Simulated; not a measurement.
# Sn4Co8, a composed functional: a self-consistent calculation at fixed positions

Program: an electronic-structure code (development build), plane waves with its own PAW datasets. The cell is strained, with displaced atoms. It was generated, and needn't be a real material.

## Input

Lengths are in Å, energies in eV and positions fractional. Keys for the starting density, mixing and convergence are left out.

```yaml
crystal:
  lattice:
    - [4.115363, -0.00923, -4.965864]
    - [-2.098063, 3.533899, -0.025691]
    - [4.205367, -0.032062, 5.03726]
  atoms:
    - { symbol: Sn, position: [0.067531, 0.566366, 0.276563] }
    - { symbol: Sn, position: [0.514289, 0.68013, 0.772837] }
    - { symbol: Sn, position: [0.445137, 0.408463, 0.219993] }
    - { symbol: Sn, position: [0.999024, 0.347036, 0.748704] }
    - { symbol: Co, position: [0.275118, 0.645247, 0.036915] }
    - { symbol: Co, position: [0.743175, 0.607717, 0.503606] }
    - { symbol: Co, position: [0.210476, 0.320123, 0.461172] }
    - { symbol: Co, position: [0.706775, 0.299715, 0.958765] }
    - { symbol: Co, position: [0.01315, 0.933697, 0.994014] }
    - { symbol: Co, position: [0.487137, 0.000222, 0.492064] }
    - { symbol: Co, position: [0.242286, 0.031925, 0.734236] }
    - { symbol: Co, position: [0.719415, 0.963957, 0.235869] }
kpoints:
  mp_grid: { grid: [3, 5, 3], shift: [0.5, 0.5, 0.0] }
magnetization:
  spin_polarized: false
scf:
  occupations: { method: fermi_dirac, width: 0.0982 }
  lower_state_search: "off"
hamiltonian:
  pseudopotentials: { kind: paw }
  xc: { exchange: { rpw86: 0.46, slater: 0.54 }, correlation: vwn5 }
basis:
  ecutwfc: 420
```

## Result

- Free energy: -64911.7004 eV per cell, -5409.3084 eV per atom (its zero depends on the PAW datasets)
- Energy extrapolated to zero smearing: -64911.4404 eV per cell
- Valence electrons: 192
- k-points at the start of the run: 23
- Spin: not polarised

Electrons near each atom are the smooth valence density's integral over a sphere (radii in Å: Sn 1.40, Co 1.39). The spheres may overlap, only waves up to 11 Å⁻¹ are summed, and the values aren't ionic charges.

| Atom | Electrons |
|---|---|
| Sn 1 | 13.17 |
| Sn 2 | 13.07 |
| Sn 3 | 13.37 |
| Sn 4 | 13.20 |
| Co 5 | 18.19 |
| Co 6 | 17.25 |
| Co 7 | 17.80 |
| Co 8 | 17.21 |
| Co 9 | 17.13 |
| Co 10 | 17.24 |
| Co 11 | 17.19 |
| Co 12 | 17.00 |

Long-wave Fourier components of the smooth valence density, as its integral over the cell times exp(-iG·r), in electrons:

| h k l | d, Å | Re | Im |
|---|---|---|---|
| 0 0 1 | 5.843 | 1.24 | -2.97 |
| 1 0 0 | 5.773 | -6.00 | -10.5 |
| 1 0 -1 | 5.001 | 5.83 | -2.33 |
| 0 1 -1 | 3.817 | -4.10 | -1.71 |
| 1 -1 0 | 3.784 | 0.08 | 7.67 |
| 1 -1 1 | 3.598 | 5.75 | 2.50 |
| 1 0 1 | 3.567 | 23.4 | 5.05 |
| 0 1 0 | 3.523 | -1.81 | -0.64 |
| 1 0 -2 | 3.035 | 4.66 | 0.72 |
| 2 0 -1 | 3.006 | 4.56 | -4.20 |
| 0 1 -2 | 2.945 | -14.7 | 5.52 |
| 0 0 2 | 2.922 | 15.4 | 5.28 |
| 2 -1 0 | 2.897 | 13.0 | -8.02 |
| 2 0 0 | 2.886 | -18.2 | -17.8 |

This state isn't known to be the ground state.
